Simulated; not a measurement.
# In2Ni3S2, PBE: a self-consistent calculation at fixed positions

Program: an electronic-structure code (development build), plane waves with its own PAW datasets. The cell is a known structure type with other elements put in, at an estimated volume. It was generated, and needn't be a real material.

## Input

Lengths are in Å, energies in eV and positions fractional. Keys for the starting density, mixing and convergence are left out.

```yaml
crystal:
  lattice:
    - [0.0, -2.996104, 4.303437]
    - [2.537781, -1.592566, -4.303437]
    - [2.879583, 1.592566, 4.303437]
  atoms:
    - { symbol: In, position: [0.0, 0.0, 0.0] }
    - { symbol: Ni, position: [0.0, 0.5, 0.5] }
    - { symbol: Ni, position: [0.5, 0.0, 0.5] }
    - { symbol: Ni, position: [0.0, 0.0, 0.5] }
    - { symbol: S, position: [0.721, 0.279, 0.837] }
    - { symbol: S, position: [0.279, 0.721, 0.163] }
    - { symbol: In, position: [0.5, 0.5, 0.5] }
kpoints:
  mp_grid: { grid: [4, 4, 4], shift: [0.0, 0.0, 0.0] }
magnetization:
  spin_polarized: false
scf:
  occupations: { method: gaussian, width: 0.0419 }
  lower_state_search: "off"
hamiltonian:
  pseudopotentials: { kind: paw }
  xc: pbe
total_charge: 1
basis:
  ecutwfc: 420
```

## Result

- Free energy: -30535.1523 eV per cell, -4362.1646 eV per atom (its zero depends on the PAW datasets)
- Energy extrapolated to zero smearing: -30535.1498 eV per cell
- Valence electrons: 91
- k-points at the start of the run: 13
- Spin: not polarised

Electrons near each atom are the smooth valence density's integral over a sphere (radii in Å: In 1.40, Ni 1.38, S 1.32). The spheres may overlap, only waves up to 11 Å⁻¹ are summed, and the values aren't ionic charges.

| Atom | Electrons |
|---|---|
| In 1 | 11.31 |
| Ni 2 | 18.11 |
| Ni 3 | 18.11 |
| Ni 4 | 18.11 |
| S 5 | 5.54 |
| S 6 | 5.54 |
| In 7 | 11.48 |

Long-wave Fourier components of the smooth valence density, as its integral over the cell times exp(-iG·r), in electrons:

| h k l | d, Å | Re | Im |
|---|---|---|---|
| 0 0 1 | 4.492 | -42.9 | 0.00 |
| 1 -1 1 | 4.303 | 14.1 | 0.00 |
| 0 1 0 | 4.303 | 14.1 | 0.00 |
| 1 0 0 | 4.303 | 14.1 | 0.00 |
| 1 0 1 | 3.766 | -3.61 | 0.00 |
| 1 -1 0 | 3.766 | -3.61 | 0.00 |
| 0 1 -1 | 3.766 | -3.61 | 0.00 |
| 0 1 1 | 2.706 | 3.90 | 0.00 |
| 1 -1 2 | 2.706 | 3.90 | 0.00 |
| 1 0 -1 | 2.706 | 3.90 | 0.00 |
| 1 1 0 | 2.622 | 4.50 | 0.00 |
| 2 -1 1 | 2.622 | 4.50 | 0.00 |
| 1 -2 1 | 2.622 | 4.50 | 0.00 |
| 1 0 2 | 2.318 | 9.35 | 0.00 |

This state isn't known to be the ground state.
